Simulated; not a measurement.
# Ga7IMn6, PBE: a self-consistent calculation at fixed positions

Program: an electronic-structure code (development build), plane waves with its own PAW datasets. The cell is a crystal's, with a point defect. It was generated, and needn't be a real material.

## Input

Lengths are in Å, energies in eV and positions fractional. Keys for the starting density, mixing and convergence are left out.

```yaml
crystal:
  lattice:
    - [-3.784255, 3.839504, 3.876288]
    - [3.817378, -3.789294, 3.859201]
    - [3.778497, 3.783536, -3.826078]
  atoms:
    - { symbol: Ga, position: [0.110482, 0.113527, 0.167406] }
    - { symbol: Ga, position: [0.842355, 0.513616, 0.043583] }
    - { symbol: Ga, position: [0.497202, 0.977466, 0.309119] }
    - { symbol: Ga, position: [0.00569, 0.820869, 0.493607] }
    - { symbol: Ga, position: [0.40605, 0.549875, 0.035753] }
    - { symbol: Ga, position: [0.596377, 0.640096, 0.591882] }
    - { symbol: Ga, position: [0.979104, 0.304391, 0.470523] }
    - { symbol: I, position: [0.503984, 0.995678, 0.797913] }
    - { symbol: Mn, position: [0.292032, 0.660075, 0.388805] }
    - { symbol: Mn, position: [0.387742, 0.192762, 0.623047] }
    - { symbol: Mn, position: [0.749979, 0.879849, 0.131685] }
    - { symbol: Mn, position: [0.145254, 0.748921, 0.919116] }
    - { symbol: Mn, position: [0.582262, 0.329091, 0.196612] }
    - { symbol: Mn, position: [0.882058, 0.154902, 0.73266] }
kpoints:
  mp_grid: { grid: [4, 4, 4], shift: [0.0, 0.5, 0.0] }
magnetization:
  spin_polarized: false
scf:
  occupations: { method: fermi_dirac }
  lower_state_search: "off"
hamiltonian:
  pseudopotentials: { kind: paw }
  xc: pbe
basis:
  ecutwfc: 420
```

## Result

- Free energy: -57375.5499 eV per cell, -4098.2536 eV per atom (its zero depends on the PAW datasets)
- Energy extrapolated to zero smearing: -57375.1571 eV per cell
- Valence electrons: 198
- k-points at the start of the run: 32
- Spin: not polarised

Electrons near each atom are the smooth valence density's integral over a sphere (radii in Å: Ga 1.40, I 1.40, Mn 1.40). The spheres may overlap, only waves up to 11 Å⁻¹ are summed, and the values aren't ionic charges.

| Atom | Electrons |
|---|---|
| Ga 1 | 12.16 |
| Ga 2 | 12.22 |
| Ga 3 | 12.52 |
| Ga 4 | 12.16 |
| Ga 5 | 12.31 |
| Ga 6 | 12.30 |
| Ga 7 | 12.13 |
| I 8 | 15.63 |
| Mn 9 | 15.01 |
| Mn 10 | 14.83 |
| Mn 11 | 14.81 |
| Mn 12 | 14.36 |
| Mn 13 | 14.55 |
| Mn 14 | 14.36 |

Long-wave Fourier components of the smooth valence density, as its integral over the cell times exp(-iG·r), in electrons:

| h k l | d, Å | Re | Im |
|---|---|---|---|
| 1 0 0 | 5.465 | -13.9 | 0.49 |
| 0 1 0 | 5.443 | 13.9 | 5.89 |
| 1 0 -1 | 5.396 | -2.37 | 7.89 |
| 0 1 -1 | 5.394 | -12.0 | -2.97 |
| 1 -1 0 | 5.385 | -10.1 | 2.86 |
| 0 0 1 | 5.376 | -0.55 | -11.0 |
| 1 1 -1 | 3.867 | 2.53 | 13.2 |
| 1 -1 1 | 3.811 | 0.07 | -16.2 |
| 1 -1 -1 | 3.798 | -0.66 | 1.66 |
| 1 1 0 | 3.163 | 9.92 | 0.29 |
| 2 0 -1 | 3.146 | -6.57 | -16.9 |
| 0 2 -1 | 3.137 | 6.19 | 16.1 |
| 1 0 1 | 3.134 | -0.09 | 10.6 |
| 2 -1 0 | 3.128 | -0.85 | 13.3 |

This state isn't known to be the ground state.
